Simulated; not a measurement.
# Si2Er2, PBE: a self-consistent calculation at fixed positions

Program: an electronic-structure code (development build), plane waves with its own PAW datasets. The cell matches entry 1528129 of the Crystallography Open Database, at 1.044 times its volume per atom.

## Input

Lengths are in Å, energies in eV and positions fractional. Keys for the starting density, mixing and convergence are left out.

```yaml
crystal:
  lattice:
    - [2.12763484, 5.25087092, 0.0]
    - [2.12763484, -5.25087092, 0.0]
    - [0.0, 0.0, -3.833293]
  atoms:
    - { symbol: Si, position: [0.413, 0.587, 0.75] }
    - { symbol: Si, position: [0.587, 0.413, 0.25] }
    - { symbol: Er, position: [0.142, 0.858, 0.75], spin: 3.0 }
    - { symbol: Er, position: [0.858, 0.142, 0.25], spin: 3.0 }
kpoints:
  mp_grid: { grid: [5, 5, 5], shift: [0.0, 0.0, 0.0] }
magnetization:
  spin_polarized: true
scf:
  occupations: { method: fermi_dirac }
hamiltonian:
  pseudopotentials: { kind: paw }
  xc: pbe
basis:
  ecutwfc: 420
```

## Result

- Free energy: -25448.8436 eV per cell, -6362.2109 eV per atom (its zero depends on the PAW datasets)
- Energy extrapolated to zero smearing: -25448.7087 eV per cell
- Valence electrons: 52
- k-points at the start of the run: 63 (the crystal's symmetry wasn't imposed)
- Spin: collinear
- Total spin moment of the cell: about 5.3 μB

Electrons near each atom are the smooth valence density's integral over a sphere (radii in Å: Si 1.40, Er 1.40). The spheres may overlap, only waves up to 11 Å⁻¹ are summed, and the values aren't ionic charges. The spin moments are the program's own, from other spheres that don't overlap.

| Atom | Electrons | Spin moment, μB |
|---|---|---|
| Si 1 | 3.37 | -0.01 |
| Si 2 | 3.37 | -0.01 |
| Er 3 | 19.99 | 2.62 |
| Er 4 | 19.99 | 2.62 |

Long-wave Fourier components of the smooth valence density, as its integral over the cell times exp(-iG·r), in electrons:

| h k l | d, Å | Re | Im |
|---|---|---|---|
| 1 -1 0 | 5.251 | -5.46 | 0.00 |
| 0 1 0 | 3.944 | 17.8 | 0.00 |
| 1 0 0 | 3.944 | 17.8 | 0.00 |
| 1 -1 1 | 3.096 | 26.6 | 0.00 |
| 1 -1 -1 | 3.096 | -26.6 | 0.00 |
| 0 1 1 | 2.749 | -22.0 | 0.00 |
| 0 1 -1 | 2.749 | 22.0 | 0.00 |
| 1 0 1 | 2.749 | 22.0 | 0.00 |
| 1 0 -1 | 2.749 | -22.0 | 0.00 |
| 1 -2 0 | 2.703 | -23.9 | 0.00 |
| 2 -1 0 | 2.703 | -23.9 | 0.00 |
| 2 -2 0 | 2.625 | -24.9 | 0.00 |
| 1 -2 1 | 2.209 | 10.5 | 0.00 |
| 1 -2 -1 | 2.209 | -10.5 | 0.00 |

This state isn't known to be the ground state. An open f shell has many self-consistent states, and a run often ends in a higher one.
